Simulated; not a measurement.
# CoNiCrFe, PBE with spin-orbit coupling: a self-consistent calculation at fixed positions

Program: an electronic-structure code (development build), plane waves with its own PAW datasets. The cell is a known structure type with other elements put in, at an estimated volume, with no exact symmetry. It was generated, and needn't be a real material.

## Input

Lengths are in Å, energies in eV and positions fractional. Keys for the starting density, mixing and convergence are left out.

```yaml
crystal:
  lattice:
    - [0.06197392, 2.67055891, 2.95588318]
    - [2.85408538, 0.02281451, 2.91732319]
    - [2.70815169, 2.82803265, 0.14592535]
  atoms:
    - { symbol: Co, position: [0.985891971, 0.012965878, 0.991422697], spin: 2.74, spin_axis: [0.64413, -0.72208, -0.25238] }
    - { symbol: Ni, position: [0.250260722, 0.228731195, 0.24802153], spin: 1.83, spin_axis: [-0.04175, -0.88904, 0.45592] }
    - { symbol: Cr, position: [0.499701171, 0.519355468, 0.500315101], spin: 2.74, spin_axis: [-0.68588, -0.16696, 0.7083] }
    - { symbol: Fe, position: [0.753942175, 0.744163673, 0.755066285], spin: 3.66, spin_axis: [-0.64413, 0.72208, 0.25238] }
kpoints:
  mp_grid: { grid: [6, 6, 6], shift: [0.0, 0.0, 0.5] }
magnetization:
  noncollinear: true
  spin_orbit: true
scf:
  occupations: { method: methfessel_paxton, width: 0.0415 }
hamiltonian:
  pseudopotentials: { kind: paw_fr }
  xc: pbe
basis:
  ecutwfc: 420
```

## Result

The moments were held by a constraint that the input above leaves out: spin_locking {"lock_directions": true}.

- Free energy: -18823.9971 eV per cell, -4705.9993 eV per atom (its zero depends on the PAW datasets)
- Energy extrapolated to zero smearing: -18823.9971 eV per cell
- Valence electrons: 65
- k-points at the start of the run: 216
- Spin: spinor wavefunctions
- Total spin moment of the cell: about (-1.1, 1.3, 0.5) μB

Electrons near each atom are the smooth valence density's integral over a sphere (radii in Å: Co 1.39, Ni 1.38, Cr 1.40, Fe 1.40). The spheres may overlap, only waves up to 11 Å⁻¹ are summed, and the values aren't ionic charges. The spin moments are the program's own, under a smooth weight round each atom that overlaps its neighbours', so an atom can show some of a neighbour's spin and they needn't add up to the total.

| Atom | Electrons | Spin moment (x, y, z), μB |
|---|---|---|
| Co 1 | 17.15 | -0.01, 0.01, 0.01 |
| Ni 2 | 18.21 | 0.00, -0.01, 0.00 |
| Cr 3 | 13.90 | -0.01, 0.01, 0.01 |
| Fe 4 | 16.17 | -1.12, 1.26, 0.44 |

Long-wave Fourier components of the smooth valence density, as its integral over the cell times exp(-iG·r), in electrons:

| h k l | d, Å | Re | Im |
|---|---|---|---|
| 1 1 1 | 3.301 | 1.00 | 4.05 |
| 0 1 0 | 3.241 | 4.71 | -1.91 |
| 0 0 1 | 3.165 | 3.78 | -1.45 |
| 1 0 0 | 3.146 | 3.46 | -1.04 |
| 1 1 0 | 2.862 | -2.98 | -2.90 |
| 0 1 1 | 2.748 | -2.95 | -3.38 |
| 1 0 1 | 2.739 | -3.12 | 2.19 |
| 1 2 1 | 2.039 | 34.9 | 1.24 |
| 2 1 1 | 1.987 | 34.3 | 1.74 |
| 0 1 -1 | 1.970 | 34.1 | -0.23 |
| 1 1 2 | 1.957 | 33.9 | 1.46 |
| 1 0 -1 | 1.930 | 33.6 | 0.26 |
| 1 -1 0 | 1.923 | 33.3 | 0.47 |
| 2 2 1 | 1.746 | 5.54 | 0.25 |
